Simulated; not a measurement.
# Ag6Te4Rb2, PBE with spin-orbit coupling: a self-consistent calculation at fixed positions

Program: an electronic-structure code (development build), plane waves with its own PAW datasets. The cell matches entry 1510038 of the Crystallography Open Database, at 0.985 times its volume per atom.

## Input

Lengths are in Å, energies in eV and positions fractional. Keys for the starting density, mixing and convergence are left out.

```yaml
crystal:
  lattice:
    - [0.0, 4.594391, 0.0]
    - [8.730039, -2.297195, 0.0]
    - [3.569375, 0.0, -8.392619]
  atoms:
    - { symbol: Ag, position: [0.6925, 0.385, 0.542] }
    - { symbol: Ag, position: [0.3075, 0.615, 0.458] }
    - { symbol: Te, position: [0.5204, 0.0408, 0.7735] }
    - { symbol: Te, position: [0.4796, 0.9592, 0.2265] }
    - { symbol: Te, position: [0.2018, 0.4036, 0.2991] }
    - { symbol: Te, position: [0.7982, 0.5964, 0.7009] }
    - { symbol: Ag, position: [0.0622, 0.1244, 0.5922] }
    - { symbol: Ag, position: [0.9378, 0.8756, 0.4078] }
    - { symbol: Rb, position: [0.1347, 0.2694, 0.9535] }
    - { symbol: Rb, position: [0.8653, 0.7306, 0.0465] }
    - { symbol: Ag, position: [0.5878, 0.1756, 0.3745] }
    - { symbol: Ag, position: [0.4122, 0.8244, 0.6255] }
kpoints:
  mp_grid: { grid: [4, 3, 2], shift: [0.5, 0.5, 0.0] }
magnetization:
  noncollinear: true
  spin_orbit: true
scf:
  occupations: { method: fermi_dirac }
hamiltonian:
  pseudopotentials: { kind: paw_fr }
  xc: pbe
basis:
  ecutwfc: 420
```

## Result

- Free energy: -80028.3988 eV per cell, -6669.0332 eV per atom (its zero depends on the PAW datasets)
- Energy extrapolated to zero smearing: -80028.3974 eV per cell
- Valence electrons: 196
- k-points at the start of the run: 12
- Spin: spinor wavefunctions, with every site's spin moment under 0.01 μB

Electrons near each atom are the smooth valence density's integral over a sphere (radii in Å: Ag 1.40, Te 1.40, Rb 1.40). The spheres may overlap, only waves up to 11 Å⁻¹ are summed, and the values aren't ionic charges.

| Atom | Electrons |
|---|---|
| Ag 1 | 18.03 |
| Ag 2 | 18.03 |
| Te 3 | 14.19 |
| Te 4 | 14.19 |
| Te 5 | 14.14 |
| Te 6 | 14.14 |
| Ag 7 | 18.07 |
| Ag 8 | 18.07 |
| Rb 9 | 7.45 |
| Rb 10 | 7.45 |
| Ag 11 | 18.06 |
| Ag 12 | 18.06 |

Long-wave Fourier components of the smooth valence density, as its integral over the cell times exp(-iG·r), in electrons:

| h k l | d, Å | Re | Im |
|---|---|---|---|
| 0 0 1 | 8.393 | -79.4 | 0.00 |
| 0 1 0 | 8.034 | 17.0 | 0.00 |
| 0 1 1 | 7.437 | -3.73 | 0.00 |
| 0 1 -1 | 4.921 | 8.86 | 0.00 |
| 0 1 2 | 4.515 | -5.09 | 0.00 |
| 1 0 0 | 4.417 | -17.8 | 0.00 |
| 1 -1 0 | 4.417 | -17.8 | 0.00 |
| 0 2 1 | 4.346 | 22.4 | 0.00 |
| 0 0 2 | 4.196 | 5.46 | 0.00 |
| 1 0 1 | 4.095 | -5.09 | 0.00 |
| 1 -1 -1 | 4.095 | -5.09 | 0.00 |
| 0 2 0 | 4.017 | 3.90 | 0.00 |
| 1 0 -1 | 3.746 | 17.3 | 0.00 |
| 1 -1 1 | 3.746 | 17.3 | 0.00 |

This state isn't known to be the ground state.
